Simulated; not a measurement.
# La4Pb2Zn10, r2SCAN: a self-consistent calculation at fixed positions

Program: an electronic-structure code (development build), plane waves with its own PAW datasets. The cell matches entry 4335666 of the Crystallography Open Database, at 0.992 times its volume per atom.

## Input

Lengths are in Å, energies in eV and positions fractional. Keys for the starting density, mixing and convergence are left out.

```yaml
crystal:
  lattice:
    - [4.543214, 0.0, 0.0]
    - [2.271607, -8.396868, 0.0]
    - [0.0, 0.0, -9.148368]
  atoms:
    - { symbol: La, position: [0.7941, 0.4118, 0.75] }
    - { symbol: La, position: [0.2059, 0.5882, 0.25] }
    - { symbol: La, position: [0.0, 0.0, 0.0] }
    - { symbol: La, position: [0.0, 0.0, 0.5] }
    - { symbol: Pb, position: [0.44414, 0.11172, 0.75] }
    - { symbol: Pb, position: [0.55586, 0.88828, 0.25] }
    - { symbol: Zn, position: [0.18537, 0.62926, 0.89151] }
    - { symbol: Zn, position: [0.81463, 0.37074, 0.39151] }
    - { symbol: Zn, position: [0.81463, 0.37074, 0.10849] }
    - { symbol: Zn, position: [0.18537, 0.62926, 0.60849] }
    - { symbol: Zn, position: [0.34295, 0.3141, 0.98612] }
    - { symbol: Zn, position: [0.65705, 0.6859, 0.48612] }
    - { symbol: Zn, position: [0.65705, 0.6859, 0.01388] }
    - { symbol: Zn, position: [0.34295, 0.3141, 0.51388] }
    - { symbol: Zn, position: [0.60411, 0.79178, 0.75] }
    - { symbol: Zn, position: [0.39589, 0.20822, 0.25] }
kpoints:
  mp_grid: { grid: [4, 2, 2], shift: [0.5, 0.0, 0.5] }
magnetization:
  spin_polarized: false
scf:
  occupations: { method: fermi_dirac }
  lower_state_search: "off"
hamiltonian:
  pseudopotentials: { kind: paw }
  xc: r2scan
basis:
  ecutwfc: 500
```

## Result

- Free energy: -82164.7810 eV per cell, -5135.2988 eV per atom (its zero depends on the PAW datasets)
- Energy extrapolated to zero smearing: -82164.6505 eV per cell
- Valence electrons: 192
- k-points at the start of the run: 4
- Spin: not polarised

Electrons near each atom are the smooth valence density's integral over a sphere (radii in Å: La 1.40, Pb 1.40, Zn 1.40). The spheres may overlap, only waves up to 11 Å⁻¹ are summed, and the values aren't ionic charges.

| Atom | Electrons |
|---|---|
| La 1 | 8.22 |
| La 2 | 8.22 |
| La 3 | 8.10 |
| La 4 | 8.10 |
| Pb 5 | 12.30 |
| Pb 6 | 12.30 |
| Zn 7 | 11.34 |
| Zn 8 | 11.34 |
| Zn 9 | 11.34 |
| Zn 10 | 11.34 |
| Zn 11 | 11.38 |
| Zn 12 | 11.38 |
| Zn 13 | 11.38 |
| Zn 14 | 11.38 |
| Zn 15 | 11.24 |
| Zn 16 | 11.24 |

Long-wave Fourier components of the smooth valence density, as its integral over the cell times exp(-iG·r), in electrons:

| h k l | d, Å | Re | Im |
|---|---|---|---|
| 0 1 0 | 8.397 | -21.0 | 0.00 |
| 0 1 1 | 6.186 | -13.3 | 0.00 |
| 0 1 -1 | 6.186 | 13.3 | 0.00 |
| 0 0 2 | 4.574 | 6.99 | 0.00 |
| 1 0 0 | 4.386 | -24.8 | 0.00 |
| 1 1 0 | 4.386 | -24.8 | 0.00 |
| 0 2 0 | 4.198 | -25.2 | 0.00 |
| 0 1 2 | 4.017 | -18.4 | 0.00 |
| 0 1 -2 | 4.017 | -18.4 | 0.00 |
| 1 0 1 | 3.955 | 8.79 | 0.00 |
| 1 0 -1 | 3.955 | -8.79 | 0.00 |
| 1 1 1 | 3.955 | -8.79 | 0.00 |
| 1 1 -1 | 3.955 | 8.79 | 0.00 |
| 0 2 1 | 3.816 | 20.5 | 0.00 |

This state isn't known to be the ground state.
